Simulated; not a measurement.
# AgIn, PBE with spin-orbit coupling: a self-consistent calculation at fixed positions

Program: an electronic-structure code (development build), plane waves with its own PAW datasets. The cell is a known structure type with other elements put in, at an estimated volume. It was generated, and needn't be a real material.

## Input

Lengths are in Å, energies in eV and positions fractional. Keys for the starting density, mixing and convergence are left out.

```yaml
crystal:
  lattice:
    - [3.594732, 0.0, 0.0]
    - [0.0, 3.594732, 0.0]
    - [0.0, 0.0, 3.594732]
  atoms:
    - { symbol: Ag, position: [0.0, 0.0, 0.0] }
    - { symbol: In, position: [0.5, 0.5, 0.5] }
kpoints:
  mp_grid: { grid: [5, 5, 5], shift: [0.0, 0.0, 0.0] }
magnetization:
  noncollinear: true
  spin_orbit: true
scf:
  occupations: { method: methfessel_paxton, width: 0.0118 }
hamiltonian:
  pseudopotentials: { kind: paw_fr }
  xc: pbe
basis:
  ecutwfc: 420
```

## Result

- Free energy: -13192.5994 eV per cell, -6596.2997 eV per atom (its zero depends on the PAW datasets)
- Energy extrapolated to zero smearing: -13192.5994 eV per cell
- Valence electrons: 32
- k-points at the start of the run: 10
- Spin: spinor wavefunctions, with every site's spin moment under 0.01 μB

Electrons near each atom are the smooth valence density's integral over a sphere (radii in Å: Ag 1.40, In 1.40). The spheres may overlap, only waves up to 11 Å⁻¹ are summed, and the values aren't ionic charges.

| Atom | Electrons |
|---|---|
| Ag 1 | 17.94 |
| In 2 | 11.34 |

Long-wave Fourier components of the smooth valence density, as its integral over the cell times exp(-iG·r), in electrons:

| h k l | d, Å | Re | Im |
|---|---|---|---|
| 0 0 1 | 3.595 | 5.47 | 0.00 |
| 0 1 0 | 3.595 | 5.47 | 0.00 |
| 1 0 0 | 3.595 | 5.47 | 0.00 |
| 0 1 1 | 2.542 | 17.4 | 0.00 |
| 0 1 -1 | 2.542 | 17.4 | 0.00 |
| 1 0 1 | 2.542 | 17.4 | 0.00 |
| 1 0 -1 | 2.542 | 17.4 | 0.00 |
| 1 1 0 | 2.542 | 17.4 | 0.00 |
| 1 -1 0 | 2.542 | 17.4 | 0.00 |
| 1 1 1 | 2.075 | 3.79 | 0.00 |
| 1 1 -1 | 2.075 | 3.79 | 0.00 |
| 1 -1 1 | 2.075 | 3.79 | 0.00 |
| 1 -1 -1 | 2.075 | 3.79 | 0.00 |
| 0 0 2 | 1.797 | 11.2 | 0.00 |

This state isn't known to be the ground state.
